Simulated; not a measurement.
# LaH2, PBE: a self-consistent calculation at fixed positions

Program: an electronic-structure code (development build), plane waves with its own PAW datasets. The cell is a known structure type with other elements put in, then strained and with its atoms displaced. It was generated, and needn't be a real material.

## Input

Lengths are in Å, energies in eV and positions fractional. Keys for the starting density, mixing and convergence are left out.

```yaml
crystal:
  lattice:
    - [0.010272, 2.803503, 2.810026]
    - [2.82389, 0.010393, 2.809905]
    - [2.84734, 2.826833, -0.013057]
  atoms:
    - { symbol: La, position: [0.983366, 0.004987, 0.005369] }
    - { symbol: H, position: [0.250228, 0.284275, 0.228653] }
    - { symbol: H, position: [0.761969, 0.687888, 0.781811] }
kpoints:
  mp_grid: { grid: [6, 6, 6], shift: [0.0, 0.0, 0.5] }
magnetization:
  spin_polarized: false
scf:
  occupations: { method: fermi_dirac }
  lower_state_search: "off"
hamiltonian:
  pseudopotentials: { kind: paw }
  xc: pbe
basis:
  ecutwfc: 420
```

## Result

- Free energy: -6283.6038 eV per cell, -2094.5346 eV per atom (its zero depends on the PAW datasets)
- Energy extrapolated to zero smearing: -6283.5864 eV per cell
- Valence electrons: 13
- k-points at the start of the run: 108
- Spin: not polarised

Electrons near each atom are the smooth valence density's integral over a sphere (radii in Å: La 1.40, H 0.66). The spheres may overlap, only waves up to 11 Å⁻¹ are summed, and the values aren't ionic charges.

| Atom | Electrons |
|---|---|
| La 1 | 8.19 |
| H 2 | 0.67 |
| H 3 | 0.68 |

Long-wave Fourier components of the smooth valence density, as its integral over the cell times exp(-iG·r), in electrons:

| h k l | d, Å | Re | Im |
|---|---|---|---|
| 0 0 1 | 3.278 | 4.84 | -0.16 |
| 1 1 1 | 3.258 | 4.68 | 0.18 |
| 1 0 0 | 3.242 | 4.52 | 0.46 |
| 0 1 0 | 3.242 | 3.98 | -0.17 |
| 0 1 1 | 2.830 | 2.17 | -0.32 |
| 1 1 0 | 2.816 | 2.18 | 0.20 |
| 1 0 1 | 2.810 | 2.15 | 0.36 |
| 1 1 2 | 2.006 | 2.45 | -0.01 |
| 1 0 -1 | 2.001 | 2.42 | 0.20 |
| 0 1 -1 | 1.994 | 2.30 | 0.11 |
| 1 2 1 | 1.992 | 2.32 | 0.11 |
| 2 1 1 | 1.985 | 2.36 | 0.18 |
| 1 -1 0 | 1.982 | 2.29 | 0.07 |
| 0 1 2 | 1.713 | 0.61 | -0.06 |

This state isn't known to be the ground state.
